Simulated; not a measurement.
# Ca4PC5Nb2H2, PBE: a self-consistent calculation at fixed positions

Program: an electronic-structure code (development build), plane waves with its own PAW datasets. The cell is a crystal's, with a point defect. It was generated, and needn't be a real material.

## Input

Lengths are in Å, energies in eV and positions fractional. Keys for the starting density, mixing and convergence are left out.

```yaml
crystal:
  lattice:
    - [7.349744, 0.092009, 0.026335]
    - [0.092009, 7.077323, 0.118954]
    - [0.01448, 0.065404, 3.998926]
  atoms:
    - { symbol: Ca, position: [0.182856, 0.683581, 0.489564] }
    - { symbol: Ca, position: [0.320178, 0.184276, 0.502571] }
    - { symbol: Ca, position: [0.814324, 0.315629, 0.494296] }
    - { symbol: Ca, position: [0.677275, 0.821619, 0.493539] }
    - { symbol: P, position: [0.645222, 0.137901, 0.002232] }
    - { symbol: C, position: [0.858678, 0.631461, 0.999209] }
    - { symbol: C, position: [0.359481, 0.863603, 0.000772] }
    - { symbol: C, position: [0.133396, 0.372459, 0.006594] }
    - { symbol: C, position: [0.996584, 0.502007, 0.999607] }
    - { symbol: C, position: [0.498005, 0.004471, 0.990837] }
    - { symbol: Nb, position: [0.010272, 0.995549, 0.99221] }
    - { symbol: Nb, position: [0.500525, 0.505636, 0.00287] }
    - { symbol: H, position: [0.003673, 0.005273, 0.494119] }
    - { symbol: H, position: [0.50164, 0.501901, 0.499988] }
kpoints:
  mp_grid: { grid: [3, 3, 5], shift: [0.5, 0.5, 0.5] }
magnetization:
  spin_polarized: false
scf:
  occupations: { method: gaussian, width: 0.0181 }
  lower_state_search: "off"
hamiltonian:
  pseudopotentials: { kind: paw }
  xc: pbe
basis:
  ecutwfc: 420
```

## Result

- Free energy: -18410.9369 eV per cell, -1315.0669 eV per atom (its zero depends on the PAW datasets)
- Energy extrapolated to zero smearing: -18410.9357 eV per cell
- Valence electrons: 93
- k-points at the start of the run: 23
- Spin: not polarised

Electrons near each atom are the smooth valence density's integral over a sphere (radii in Å: Ca 1.40, P 1.39, C 1.06, Nb 1.40, H 0.66). The spheres may overlap, only waves up to 11 Å⁻¹ are summed, and the values aren't ionic charges.

| Atom | Electrons |
|---|---|
| Ca 1 | 8.51 |
| Ca 2 | 8.52 |
| Ca 3 | 8.62 |
| Ca 4 | 8.52 |
| P 5 | 5.78 |
| C 6 | 3.99 |
| C 7 | 3.81 |
| C 8 | 4.00 |
| C 9 | 4.57 |
| C 10 | 4.57 |
| Nb 11 | 11.18 |
| Nb 12 | 11.19 |
| H 13 | 0.67 |
| H 14 | 0.67 |

Long-wave Fourier components of the smooth valence density, as its integral over the cell times exp(-iG·r), in electrons:

| h k l | d, Å | Re | Im |
|---|---|---|---|
| 1 0 0 | 7.348 | -0.77 | -0.02 |
| 0 1 0 | 7.073 | 0.37 | 0.10 |
| 1 1 0 | 5.161 | 5.17 | -0.44 |
| 1 -1 0 | 5.032 | 3.67 | -0.58 |
| 0 0 1 | 3.997 | 6.07 | -0.63 |
| 2 0 0 | 3.674 | 4.14 | -0.99 |
| 0 2 0 | 3.536 | 4.64 | 0.24 |
| 0 1 1 | 3.530 | -0.13 | 1.76 |
| 1 0 1 | 3.521 | 0.78 | -0.44 |
| 1 0 -1 | 3.502 | 0.58 | -0.70 |
| 0 1 -1 | 3.432 | -0.93 | 0.00 |
| 2 1 0 | 3.295 | 9.50 | -0.14 |
| 2 -1 0 | 3.227 | -9.36 | -1.19 |
| 1 2 0 | 3.219 | -8.37 | 0.25 |

This state isn't known to be the ground state.
